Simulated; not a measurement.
# Ga2CaAl2, r2SCAN: a self-consistent calculation at fixed positions

Program: an electronic-structure code (development build), plane waves with its own PAW datasets. The cell matches entry 8104451 of the Crystallography Open Database, at 1.031 times its volume per atom.

## Input

Lengths are in Å, energies in eV and positions fractional. Keys for the starting density, mixing and convergence are left out.

```yaml
crystal:
  lattice:
    - [0.0, 4.322093, 0.0]
    - [4.322093, 0.0, 0.0]
    - [2.161046, 2.161046, -5.564265]
  atoms:
    - { symbol: Ga, position: [0.38767, 0.38767, 0.22466] }
    - { symbol: Ga, position: [0.61233, 0.61233, 0.77534] }
    - { symbol: Ca, position: [0.0, 0.0, 0.0] }
    - { symbol: Al, position: [0.75, 0.25, 0.5] }
    - { symbol: Al, position: [0.25, 0.75, 0.5] }
kpoints:
  mp_grid: { grid: [5, 5, 3], shift: [0.0, 0.0, 0.0] }
magnetization:
  spin_polarized: false
scf:
  occupations: { method: fermi_dirac }
  lower_state_search: "off"
hamiltonian:
  pseudopotentials: { kind: paw }
  xc: r2scan
basis:
  ecutwfc: 500
```

## Result

- Free energy: -10485.0888 eV per cell, -2097.0178 eV per atom (its zero depends on the PAW datasets)
- Energy extrapolated to zero smearing: -10485.0655 eV per cell
- Valence electrons: 42
- k-points at the start of the run: 24
- Spin: not polarised

Electrons near each atom are the smooth valence density's integral over a sphere (radii in Å: Ga 1.40, Ca 1.40, Al 1.40). The spheres may overlap, only waves up to 11 Å⁻¹ are summed, and the values aren't ionic charges.

| Atom | Electrons |
|---|---|
| Ga 1 | 12.25 |
| Ga 2 | 12.25 |
| Ca 3 | 8.34 |
| Al 4 | 2.01 |
| Al 5 | 2.01 |

Long-wave Fourier components of the smooth valence density, as its integral over the cell times exp(-iG·r), in electrons:

| h k l | d, Å | Re | Im |
|---|---|---|---|
| 0 0 1 | 5.564 | 7.92 | 0.00 |
| 0 1 0 | 4.029 | -9.12 | 0.00 |
| 0 1 1 | 4.029 | -9.10 | 0.00 |
| 1 0 1 | 4.029 | -9.10 | 0.00 |
| 1 0 0 | 4.029 | -9.12 | 0.00 |
| 1 1 1 | 3.056 | 22.9 | 0.00 |
| 1 -1 0 | 3.056 | 22.9 | 0.00 |
| 0 1 2 | 2.815 | 14.4 | 0.00 |
| 0 1 -1 | 2.815 | 14.4 | 0.00 |
| 1 0 2 | 2.815 | 14.4 | 0.00 |
| 1 0 -1 | 2.815 | 14.4 | 0.00 |
| 0 0 2 | 2.782 | -10.8 | 0.00 |
| 1 1 2 | 2.679 | 8.19 | 0.00 |
| 1 -1 1 | 2.679 | 8.18 | 0.00 |

This state isn't known to be the ground state.
